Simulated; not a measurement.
# Tb6P6, a composed functional: a self-consistent calculation at fixed positions

Program: an electronic-structure code (development build), plane waves with its own PAW datasets. The cell is a known structure type with other elements put in, at an estimated volume. It was generated, and needn't be a real material.

## Input

Lengths are in Å, energies in eV and positions fractional. Keys for the starting density, mixing and convergence are left out.

```yaml
crystal:
  lattice:
    - [7.613842, 0.0, 0.0]
    - [-3.806921, 6.593784, 0.0]
    - [0.0, 0.0, 5.731402]
  atoms:
    - { symbol: Tb, position: [0.642, 0.0, 0.5] }
    - { symbol: Tb, position: [0.358, 0.358, 0.5] }
    - { symbol: Tb, position: [0.0, 0.642, 0.5] }
    - { symbol: P, position: [0.0, 0.0, 0.294] }
    - { symbol: P, position: [0.0, 0.0, 0.706] }
    - { symbol: Tb, position: [0.307, 0.0, 0.0] }
    - { symbol: Tb, position: [0.693, 0.693, 0.0] }
    - { symbol: Tb, position: [0.0, 0.307, 0.0] }
    - { symbol: P, position: [0.3333, 0.6667, 0.206] }
    - { symbol: P, position: [0.3334, 0.6667, 0.794] }
    - { symbol: P, position: [0.6667, 0.3333, 0.206] }
    - { symbol: P, position: [0.6667, 0.3334, 0.794] }
kpoints:
  mp_grid: { grid: [3, 3, 3], shift: [0.0, 0.0, 0.5] }
magnetization:
  spin_polarized: false
scf:
  occupations: { method: fermi_dirac, width: 0.0178 }
hamiltonian:
  pseudopotentials: { kind: paw }
  xc: { exchange: r2scan, correlation: pbe }
basis:
  ecutwfc: 500
```

## Result

- Free energy: -64273.8305 eV per cell, -5356.1525 eV per atom (its zero depends on the PAW datasets)
- Energy extrapolated to zero smearing: -64273.8123 eV per cell
- Valence electrons: 144
- k-points at the start of the run: 14 (the crystal's symmetry wasn't imposed)
- Spin: not polarised

Electrons near each atom are the smooth valence density's integral over a sphere (radii in Å: Tb 1.40, P 1.39). The spheres may overlap, only waves up to 11 Å⁻¹ are summed, and the values aren't ionic charges.

| Atom | Electrons |
|---|---|
| Tb 1 | 16.72 |
| Tb 2 | 16.72 |
| Tb 3 | 16.72 |
| P 4 | 4.66 |
| P 5 | 4.66 |
| Tb 6 | 16.77 |
| Tb 7 | 16.77 |
| Tb 8 | 16.77 |
| P 9 | 4.65 |
| P 10 | 4.65 |
| P 11 | 4.65 |
| P 12 | 4.65 |

Long-wave Fourier components of the smooth valence density, as the integral over the cell of the density times exp(-iG·r), in electrons:

| h k l | d, Å | Re | Im |
|---|---|---|---|
| 0 1 0 | 6.594 | 0.74 | 0.00 |
| 1 0 0 | 6.594 | 0.74 | 0.00 |
| 1 -1 0 | 6.594 | 0.74 | 0.00 |
| 0 0 1 | 5.731 | 2.09 | 0.00 |
| 0 1 1 | 4.326 | 4.65 | 0.00 |
| 0 1 -1 | 4.326 | 4.66 | 0.00 |
| 1 0 1 | 4.326 | 4.65 | 0.00 |
| 1 0 -1 | 4.326 | 4.65 | 0.00 |
| 1 -1 1 | 4.326 | 4.65 | 0.01 |
| 1 -1 -1 | 4.326 | 4.65 | -0.01 |
| 1 1 0 | 3.807 | -23.1 | -0.03 |
| 1 -2 0 | 3.807 | -23.1 | -0.02 |
| 2 -1 0 | 3.807 | -23.1 | 0.02 |
| 0 2 0 | 3.297 | 0.81 | 0.00 |

This state isn't known to be the ground state. Spin polarisation was switched off, and a magnetic state may lie much lower.
